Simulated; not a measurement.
# Yb2Tl2, PBE: a self-consistent calculation at fixed positions

Program: an electronic-structure code (development build), plane waves with its own PAW datasets. The cell matches entry 1527557 of the Crystallography Open Database, at 1.010 times its volume per atom.

## Input

Lengths are in Å, energies in eV and positions fractional. Keys for the starting density, mixing and convergence are left out.

```yaml
crystal:
  lattice:
    - [3.83839591, 3.83839591, 0.0]
    - [3.83839591, -3.83839591, 0.0]
    - [0.0, 0.0, 3.83839591]
  atoms:
    - { symbol: Yb, position: [0.0, 0.5, 0.5] }
    - { symbol: Yb, position: [0.5, 0.0, 0.5] }
    - { symbol: Tl, position: [0.0, 0.0, 0.0] }
    - { symbol: Tl, position: [0.5, 0.5, 0.0] }
kpoints:
  mp_grid: { grid: [4, 4, 5], shift: [0.0, 0.0, 0.5] }
magnetization:
  spin_polarized: true
scf:
  occupations: { method: fermi_dirac }
hamiltonian:
  pseudopotentials: { kind: paw }
  xc: pbe
basis:
  ecutwfc: 420
```

## Result

- Free energy: -50480.0875 eV per cell, -12620.0219 eV per atom (its zero depends on the PAW datasets)
- Energy extrapolated to zero smearing: -50479.9978 eV per cell
- Valence electrons: 74
- k-points at the start of the run: 18
- Spin: collinear, with every site's spin moment under 0.01 μB

Electrons near each atom are the smooth valence density's integral over a sphere (radii in Å: Yb 1.40, Tl 1.40). The spheres may overlap, only waves up to 11 Å⁻¹ are summed, and the values aren't ionic charges.

| Atom | Electrons |
|---|---|
| Yb 1 | 22.00 |
| Yb 2 | 22.00 |
| Tl 3 | 11.37 |
| Tl 4 | 11.37 |

Long-wave Fourier components of the smooth valence density, as its integral over the cell times exp(-iG·r), in electrons:

| h k l | d, Å | Re | Im |
|---|---|---|---|
| 0 0 1 | 3.838 | -19.8 | 0.00 |
| 1 1 0 | 3.838 | -19.8 | 0.00 |
| 1 -1 0 | 3.838 | -19.8 | 0.00 |
| 0 2 0 | 2.714 | 43.1 | 0.00 |
| 1 1 1 | 2.714 | 43.1 | 0.00 |
| 1 1 -1 | 2.714 | 43.1 | 0.00 |
| 1 -1 1 | 2.714 | 43.1 | 0.00 |
| 1 -1 -1 | 2.714 | 43.1 | 0.00 |
| 2 0 0 | 2.714 | 43.1 | 0.00 |
| 0 2 1 | 2.216 | -17.6 | 0.00 |
| 0 2 -1 | 2.216 | -17.6 | 0.00 |
| 2 0 1 | 2.216 | -17.6 | 0.00 |
| 2 0 -1 | 2.216 | -17.6 | 0.00 |
| 0 0 2 | 1.919 | 29.8 | 0.00 |

This state isn't known to be the ground state.
